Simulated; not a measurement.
# B6K2H6Pd5Sr, r2SCAN: a self-consistent calculation at fixed positions

Program: an electronic-structure code (development build), plane waves with its own PAW datasets. The cell is a stack of two films. It was generated, and needn't be a real material.

## Input

Lengths are in Å, energies in eV and positions fractional. Keys for the starting density, mixing and convergence are left out.

```yaml
crystal:
  lattice:
    - [5.621561, 0.214963, -0.037008]
    - [2.624616, -4.963342, -0.164963]
    - [-0.067258, 0.307357, 10.398266]
  atoms:
    - { symbol: B, position: [0.912842, 0.964539, 0.363558] }
    - { symbol: B, position: [0.113208, 0.878161, 0.214685] }
    - { symbol: B, position: [0.10478, 0.628299, 0.210855] }
    - { symbol: B, position: [0.912889, 0.688871, 0.362198] }
    - { symbol: B, position: [0.177138, 0.692055, 0.350463] }
    - { symbol: B, position: [0.812958, 0.884859, 0.214125] }
    - { symbol: K, position: [0.343542, 0.119331, 0.411048] }
    - { symbol: K, position: [0.659223, 0.471077, 0.131266] }
    - { symbol: H, position: [0.812096, 0.138931, 0.419057] }
    - { symbol: H, position: [0.161742, 0.98273, 0.142826] }
    - { symbol: H, position: [0.171109, 0.427077, 0.144372] }
    - { symbol: H, position: [0.817714, 0.625627, 0.43193] }
    - { symbol: H, position: [0.32683, 0.638772, 0.432064] }
    - { symbol: H, position: [0.679043, 0.978089, 0.121591] }
    - { symbol: Pd, position: [0.589279, 0.496494, 0.701795] }
    - { symbol: Pd, position: [0.910963, 0.826817, 0.680789] }
    - { symbol: Pd, position: [0.758992, 0.643814, 0.87153] }
    - { symbol: Pd, position: [0.27611, 0.670799, 0.879969] }
    - { symbol: Pd, position: [0.785775, 0.140044, 0.892013] }
    - { symbol: Sr, position: [0.272077, 0.143312, 0.692214] }
kpoints:
  mp_grid: { grid: [4, 4, 2], shift: [0.0, 0.0, 0.5] }
magnetization:
  spin_polarized: false
scf:
  occupations: { method: gaussian, width: 0.0107 }
  lower_state_search: "off"
hamiltonian:
  pseudopotentials: { kind: paw }
  xc: r2scan
basis:
  ecutwfc: 500
```

## Result

- Free energy: -42599.8224 eV per cell, -2129.9911 eV per atom (its zero depends on the PAW datasets)
- Energy extrapolated to zero smearing: -42599.8219 eV per cell
- Valence electrons: 142
- k-points at the start of the run: 16
- Spin: not polarised

Electrons near each atom are the smooth valence density's integral over a sphere (radii in Å: B 1.15, K 1.40, H 0.66, Pd 1.40, Sr 1.40). The spheres may overlap, only waves up to 11 Å⁻¹ are summed, and the values aren't ionic charges.

| Atom | Electrons |
|---|---|
| B 1 | 4.05 |
| B 2 | 4.06 |
| B 3 | 4.13 |
| B 4 | 4.00 |
| B 5 | 4.20 |
| B 6 | 3.60 |
| K 7 | 7.88 |
| K 8 | 7.90 |
| H 9 | 0.93 |
| H 10 | 0.87 |
| H 11 | 0.79 |
| H 12 | 0.89 |
| H 13 | 0.83 |
| H 14 | 0.77 |
| Pd 15 | 17.45 |
| Pd 16 | 17.20 |
| Pd 17 | 17.42 |
| Pd 18 | 17.25 |
| Pd 19 | 17.19 |
| Sr 20 | 7.99 |

Long-wave Fourier components of the smooth valence density, as its integral over the cell times exp(-iG·r), in electrons:

| h k l | d, Å | Re | Im |
|---|---|---|---|
| 0 0 1 | 10.384 | 16.9 | 47.0 |
| 0 0 2 | 5.192 | -28.9 | 23.2 |
| 1 0 0 | 5.070 | 3.55 | 24.2 |
| 0 1 0 | 5.053 | -9.87 | 25.6 |
| 1 1 0 | 4.755 | 22.1 | 10.1 |
| 0 1 -1 | 4.654 | 0.42 | 15.3 |
| 1 0 1 | 4.583 | -19.1 | 10.1 |
| 1 0 -1 | 4.529 | 16.6 | 18.4 |
| 0 1 1 | 4.442 | -23.3 | -4.25 |
| 1 1 -1 | 4.393 | 18.0 | -16.1 |
| 1 1 1 | 4.256 | 16.2 | 9.15 |
| 0 1 -2 | 3.733 | 13.0 | -14.3 |
| 1 0 2 | 3.655 | -1.88 | -3.78 |
| 1 0 -2 | 3.600 | -2.44 | -8.02 |

This state isn't known to be the ground state.
